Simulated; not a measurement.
# Pt4Si4, r2SCAN: a self-consistent calculation at fixed positions

Program: an electronic-structure code (development build), plane waves with its own PAW datasets. The cell is a crystal's, with a point defect. It was generated, and needn't be a real material.

## Input

Lengths are in Å, energies in eV and positions fractional. Keys for the starting density, mixing and convergence are left out.

```yaml
crystal:
  lattice:
    - [5.964757, -0.072724, 0.060781]
    - [-0.068557, 5.759073, -0.024807]
    - [0.036853, -0.015955, 3.721912]
  atoms:
    - { symbol: Pt, position: [0.586234, 0.172585, 0.253349] }
    - { symbol: Si, position: [0.419831, 0.818493, 0.743653] }
    - { symbol: Si, position: [0.090911, 0.326977, 0.737478] }
    - { symbol: Si, position: [0.907789, 0.674029, 0.256797] }
    - { symbol: Pt, position: [0.194874, 0.009283, 0.260486] }
    - { symbol: Pt, position: [0.807455, 0.007782, 0.764083] }
    - { symbol: Pt, position: [0.699128, 0.511643, 0.737693] }
    - { symbol: Si, position: [0.306881, 0.49918, 0.245612] }
kpoints:
  mp_grid: { grid: [3, 3, 5], shift: [0.0, 0.5, 0.5] }
magnetization:
  spin_polarized: false
scf:
  occupations: { method: fermi_dirac, width: 0.1145 }
  lower_state_search: "off"
hamiltonian:
  pseudopotentials: { kind: paw }
  xc: r2scan
basis:
  ecutwfc: 500
```

## Result

- Free energy: -52704.6296 eV per cell, -6588.0787 eV per atom (its zero depends on the PAW datasets)
- Energy extrapolated to zero smearing: -52704.5585 eV per cell
- Valence electrons: 88
- k-points at the start of the run: 23
- Spin: not polarised

Electrons near each atom are the smooth valence density's integral over a sphere (radii in Å: Pt 1.40, Si 1.40). The spheres may overlap, only waves up to 11 Å⁻¹ are summed, and the values aren't ionic charges.

| Atom | Electrons |
|---|---|
| Pt 1 | 17.31 |
| Si 2 | 3.44 |
| Si 3 | 3.48 |
| Si 4 | 3.50 |
| Pt 5 | 17.19 |
| Pt 6 | 17.28 |
| Pt 7 | 17.25 |
| Si 8 | 3.45 |

Long-wave Fourier components of the smooth valence density, as its integral over the cell times exp(-iG·r), in electrons:

| h k l | d, Å | Re | Im |
|---|---|---|---|
| 1 0 0 | 5.963 | -6.21 | 18.9 |
| 0 1 0 | 5.758 | 18.6 | -11.8 |
| 1 -1 0 | 4.192 | 2.59 | -16.2 |
| 1 1 0 | 4.093 | 10.7 | -0.22 |
| 0 0 1 | 3.721 | -1.22 | -0.08 |
| 1 0 1 | 3.186 | -25.1 | 6.50 |
| 0 1 -1 | 3.137 | 11.0 | 15.0 |
| 1 0 -1 | 3.129 | 25.7 | -5.03 |
| 0 1 1 | 3.114 | -8.90 | -14.7 |
| 2 0 0 | 2.981 | -19.5 | -14.3 |
| 0 2 0 | 2.879 | 24.6 | -11.7 |
| 1 -1 1 | 2.811 | -16.3 | 13.1 |
| 1 1 1 | 2.764 | 3.27 | 4.84 |
| 1 -1 -1 | 2.756 | 15.8 | -8.40 |

This state isn't known to be the ground state.
